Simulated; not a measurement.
# Re2F2Cl2, a composed functional: a self-consistent calculation at fixed positions

Program: an electronic-structure code (development build), plane waves with its own PAW datasets. The cell is a known structure type with other elements put in, at an estimated volume. It was generated, and needn't be a real material.

## Input

Lengths are in Å, energies in eV and positions fractional. Keys for the starting density, mixing and convergence are left out.

```yaml
crystal:
  lattice:
    - [3.7549852, 0.0, 0.0]
    - [0.0, 3.7549852, 0.0]
    - [0.0, 0.0, 6.60830635]
  atoms:
    - { symbol: Re, position: [0.25, 0.25, 0.2055] }
    - { symbol: Re, position: [0.75, 0.75, 0.7945] }
    - { symbol: F, position: [0.75, 0.25, 0.0] }
    - { symbol: F, position: [0.25, 0.75, 0.0] }
    - { symbol: Cl, position: [0.25, 0.25, 0.6485] }
    - { symbol: Cl, position: [0.75, 0.75, 0.3515] }
kpoints:
  mp_grid: { grid: [5, 5, 3], shift: [0.5, 0.5, 0.5] }
magnetization:
  spin_polarized: false
scf:
  occupations: { method: cold, width: 0.2963 }
  lower_state_search: "off"
hamiltonian:
  pseudopotentials: { kind: paw }
  xc:
    exchange: { pbe: { weight: 1.0, kappa: 1.022, mu: 0.2343 } }
    correlation: lda
basis:
  ecutwfc: 420
```

## Result

- Free energy: -25801.2261 eV per cell, -4300.2043 eV per atom (its zero depends on the PAW datasets)
- Energy extrapolated to zero smearing: -25801.2372 eV per cell
- Valence electrons: 58
- k-points at the start of the run: 12
- Spin: not polarised

Electrons near each atom are the smooth valence density's integral over a sphere (radii in Å: Re 1.40, F 0.96, Cl 1.28). The spheres may overlap, only waves up to 11 Å⁻¹ are summed, and the values aren't ionic charges.

| Atom | Electrons |
|---|---|
| Re 1 | 13.16 |
| Re 2 | 13.16 |
| F 3 | 6.72 |
| F 4 | 6.72 |
| Cl 5 | 6.23 |
| Cl 6 | 6.23 |

Long-wave Fourier components of the smooth valence density, as its integral over the cell times exp(-iG·r), in electrons:

| h k l | d, Å | Re | Im |
|---|---|---|---|
| 0 0 1 | 6.608 | 13.2 | 0.00 |
| 0 0 2 | 3.304 | -6.31 | 0.00 |
| 0 1 1 | 3.265 | -10.9 | 0.00 |
| 0 1 -1 | 3.265 | 10.9 | 0.00 |
| 1 0 1 | 3.265 | -10.9 | 0.00 |
| 1 0 -1 | 3.265 | 10.9 | 0.00 |
| 1 1 0 | 2.655 | -10.1 | 0.00 |
| 1 -1 0 | 2.655 | 10.1 | 0.00 |
| 0 1 2 | 2.481 | -11.8 | 0.00 |
| 0 1 -2 | 2.481 | 11.8 | 0.00 |
| 1 0 2 | 2.481 | -11.8 | 0.00 |
| 1 0 -2 | 2.481 | 11.8 | 0.00 |
| 1 1 1 | 2.464 | 8.95 | 0.00 |
| 1 1 -1 | 2.464 | 8.95 | 0.00 |

This state isn't known to be the ground state.
